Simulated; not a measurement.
# Ca2Zn2Si2, HSE06: a self-consistent calculation at fixed positions

Program: an electronic-structure code (development build), plane waves with its own PAW datasets. The cell is a known structure type with other elements put in, at an estimated volume. It was generated, and needn't be a real material.

## Input

Lengths are in Å, energies in eV and positions fractional. Keys for the starting density, mixing and convergence are left out.

```yaml
crystal:
  lattice:
    - [4.459472, 0.0, 0.0]
    - [-2.229736, 3.862018, 0.0]
    - [0.0, 0.0, 7.307594]
  atoms:
    - { symbol: Ca, position: [0.0, 0.0, 0.247] }
    - { symbol: Ca, position: [0.0, 0.0, 0.747] }
    - { symbol: Zn, position: [0.3333, 0.6667, 0.0518] }
    - { symbol: Zn, position: [0.6666, 0.3333, 0.5518] }
    - { symbol: Si, position: [0.3333, 0.6667, 0.467] }
    - { symbol: Si, position: [0.6666, 0.3333, 0.967] }
kpoints:
  mp_grid: { grid: [3, 3, 2], shift: [0, 0, 0] }
magnetization:
  spin_polarized: false
scf:
  occupations: { method: cold, width: 0.2025 }
hamiltonian:
  pseudopotentials: { kind: paw }
  xc: hse06
basis:
  ecutwfc: 420
```

## Result

The hybrid ran on the mesh above. Its free energy and density were then corrected to a 5×5×3 mesh, by adding the change that a PBE run showed between the two meshes.

- Free energy: -11548.0667 eV per cell, -1924.6778 eV per atom (its zero depends on the PAW datasets)
- Valence electrons: 52
- k-points at the start of the run: 8
- Spin: not polarised

Electrons near each atom are the smooth valence density's integral over a sphere (radii in Å: Ca 1.40, Zn 1.40, Si 1.40). The spheres may overlap, only waves up to 11 Å⁻¹ are summed, and the values aren't ionic charges.

| Atom | Electrons |
|---|---|
| Ca 1 | 8.44 |
| Ca 2 | 8.44 |
| Zn 3 | 11.24 |
| Zn 4 | 11.24 |
| Si 5 | 3.25 |
| Si 6 | 3.25 |

Long-wave Fourier components of the smooth valence density, as the integral over the cell of the density times exp(-iG·r), in electrons:

| h k l | d, Å | Re | Im |
|---|---|---|---|
| 0 1 0 | 3.862 | 1.92 | 0.00 |
| 1 0 0 | 3.862 | 1.92 | 0.00 |
| 1 -1 0 | 3.862 | 1.92 | 0.00 |
| 0 0 2 | 3.654 | 4.99 | -10.4 |
| 0 1 1 | 3.414 | 5.62 | 12.2 |
| 0 1 -1 | 3.414 | -5.62 | 12.2 |
| 1 0 1 | 3.414 | -5.61 | -12.2 |
| 1 0 -1 | 3.414 | 5.62 | -12.2 |
| 1 -1 1 | 3.414 | 5.61 | 12.2 |
| 1 -1 -1 | 3.414 | -5.62 | 12.2 |
| 0 1 2 | 2.654 | -16.9 | 4.09 |
| 0 1 -2 | 2.654 | -16.9 | -4.09 |
| 1 0 2 | 2.654 | -16.9 | 4.09 |
| 1 0 -2 | 2.654 | -16.9 | -4.10 |

This state isn't known to be the ground state.
